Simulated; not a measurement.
# YBaFe2N5, LDA with spin-orbit coupling: a self-consistent calculation at fixed positions

Program: an electronic-structure code (development build), plane waves with its own PAW datasets. The cell is a known structure type with other elements put in, at an estimated volume. It was generated, and needn't be a real material.

## Input

Lengths are in Å, energies in eV and positions fractional. Keys for the starting density, mixing and convergence are left out.

```yaml
crystal:
  lattice:
    - [3.978199, 0.0, 0.0]
    - [0.0, 3.963387, 0.0]
    - [0.0, 0.0, 7.657535]
  atoms:
    - { symbol: "Y", position: [0.0, 0.0, 0.5] }
    - { symbol: Ba, position: [0.0, 0.0, 0.0] }
    - { symbol: Fe, position: [0.5, 0.5, 0.26414] }
    - { symbol: Fe, position: [0.5, 0.5, 0.73586] }
    - { symbol: "N", position: [0.5, 0.5, 0.0] }
    - { symbol: "N", position: [0.5, 0.0, 0.314] }
    - { symbol: "N", position: [0.5, 0.0, 0.686] }
    - { symbol: "N", position: [0.0, 0.5, 0.3125] }
    - { symbol: "N", position: [0.0, 0.5, 0.6875] }
kpoints:
  mp_grid: { grid: [5, 5, 3], shift: [0.0, 0.0, 0.0] }
magnetization:
  noncollinear: true
  spin_orbit: true
scf:
  occupations: { method: gaussian, width: 0.0121 }
hamiltonian:
  pseudopotentials: { kind: paw_fr }
  xc: lda
basis:
  ecutwfc: 420
```

## Result

- Free energy: -20241.4352 eV per cell, -2249.0484 eV per atom (its zero depends on the PAW datasets)
- Energy extrapolated to zero smearing: -20241.4347 eV per cell
- Valence electrons: 78
- k-points at the start of the run: 18
- Spin: spinor wavefunctions, with every site's spin moment under 0.01 μB

Electrons near each atom are the smooth valence density's integral over a sphere (radii in Å: Y 1.40, Ba 1.40, Fe 1.40, N 1.02). The spheres may overlap, only waves up to 11 Å⁻¹ are summed, and the values aren't ionic charges.

| Atom | Electrons |
|---|---|
| Y 1 | 9.02 |
| Ba 2 | 7.40 |
| Fe 3 | 16.10 |
| Fe 4 | 16.10 |
| N 5 | 4.61 |
| N 6 | 4.66 |
| N 7 | 4.66 |
| N 8 | 4.66 |
| N 9 | 4.66 |

Long-wave Fourier components of the smooth valence density, as its integral over the cell times exp(-iG·r), in electrons:

| h k l | d, Å | Re | Im |
|---|---|---|---|
| 0 0 1 | 7.657 | -6.53 | 0.00 |
| 1 0 0 | 3.978 | -17.7 | 0.00 |
| 0 1 0 | 3.963 | -17.7 | 0.00 |
| 0 0 2 | 3.829 | -20.5 | 0.00 |
| 1 0 1 | 3.530 | -3.35 | 0.00 |
| 1 0 -1 | 3.530 | -3.35 | 0.00 |
| 0 1 1 | 3.520 | -3.48 | 0.00 |
| 0 1 -1 | 3.520 | -3.48 | 0.00 |
| 1 1 0 | 2.808 | 20.0 | 0.00 |
| 1 -1 0 | 2.808 | 20.0 | 0.00 |
| 1 0 2 | 2.759 | 25.6 | 0.00 |
| 1 0 -2 | 2.759 | 25.6 | 0.00 |
| 0 1 2 | 2.754 | 25.8 | 0.00 |
| 0 1 -2 | 2.754 | 25.8 | 0.00 |

A later search on this cell and these settings reached a lower state, so the state above isn't the ground state.
